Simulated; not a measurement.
# F6CrHg, PBE with spin-orbit coupling: a self-consistent calculation at fixed positions

Program: an electronic-structure code (development build), plane waves with its own PAW datasets. The cell is strained, with displaced atoms. It was generated, and needn't be a real material.

## Input

Lengths are in Å, energies in eV and positions fractional. Keys for the starting density, mixing and convergence are left out.

```yaml
crystal:
  lattice:
    - [5.039588, 0.035456, -0.039069]
    - [-2.489088, 4.396834, 0.029791]
    - [-0.056698, -2.932057, 4.917155]
  atoms:
    - { symbol: F, position: [0.234088, 0.849568, 0.761438] }
    - { symbol: F, position: [0.942893, 0.177223, 0.769627] }
    - { symbol: F, position: [0.580639, 0.532584, 0.760119] }
    - { symbol: F, position: [0.75873, 0.116036, 0.204901] }
    - { symbol: F, position: [0.098596, 0.846817, 0.222822] }
    - { symbol: F, position: [0.393426, 0.490179, 0.256655] }
    - { symbol: Cr, position: [0.025052, 0.005635, 0.974983] }
    - { symbol: Hg, position: [0.499432, 0.050071, 0.537948] }
kpoints:
  mp_grid: { grid: [4, 5, 4], shift: [0.0, 0.5, 0.0] }
magnetization:
  noncollinear: true
  spin_orbit: true
scf:
  occupations: { method: fermi_dirac }
hamiltonian:
  pseudopotentials: { kind: paw_fr }
  xc: pbe
basis:
  ecutwfc: 420
```

## Result

- Free energy: -22079.3417 eV per cell, -2759.9177 eV per atom (its zero depends on the PAW datasets)
- Energy extrapolated to zero smearing: -22079.1697 eV per cell
- Valence electrons: 76
- k-points at the start of the run: 42
- Spin: spinor wavefunctions, with every site's spin moment under 0.01 μB

Electrons near each atom are the smooth valence density's integral over a sphere (radii in Å: F 0.96, Cr 1.40, Hg 1.40). The spheres may overlap, only waves up to 11 Å⁻¹ are summed, and the values aren't ionic charges.

| Atom | Electrons |
|---|---|
| F 1 | 6.73 |
| F 2 | 6.67 |
| F 3 | 6.69 |
| F 4 | 6.63 |
| F 5 | 6.66 |
| F 6 | 6.62 |
| Cr 7 | 13.89 |
| Hg 8 | 18.61 |

Long-wave Fourier components of the smooth valence density, as its integral over the cell times exp(-iG·r), in electrons:

| h k l | d, Å | Re | Im |
|---|---|---|---|
| 0 0 1 | 4.923 | -0.23 | 5.75 |
| 0 1 -1 | 4.224 | -2.22 | 0.10 |
| 1 0 0 | 4.207 | -3.11 | -3.93 |
| 1 -1 0 | 4.190 | -0.72 | -3.63 |
| 1 0 -1 | 3.800 | 25.8 | 1.07 |
| 0 1 0 | 3.797 | 26.3 | -3.62 |
| 1 -1 1 | 3.723 | 25.2 | 2.59 |
| 1 -1 -1 | 2.837 | 15.9 | 3.78 |
| 0 1 -2 | 2.826 | 18.8 | 0.63 |
| 1 0 1 | 2.814 | 21.2 | -1.24 |
| 1 1 -1 | 2.557 | 3.77 | -3.26 |
| 1 -2 1 | 2.526 | 6.38 | 4.02 |
| 2 -1 0 | 2.519 | 1.41 | 1.23 |
| 1 0 -2 | 2.466 | -4.85 | -5.02 |

A later search on this cell and these settings reached a state 116 meV per atom lower, so the state above isn't the ground state.
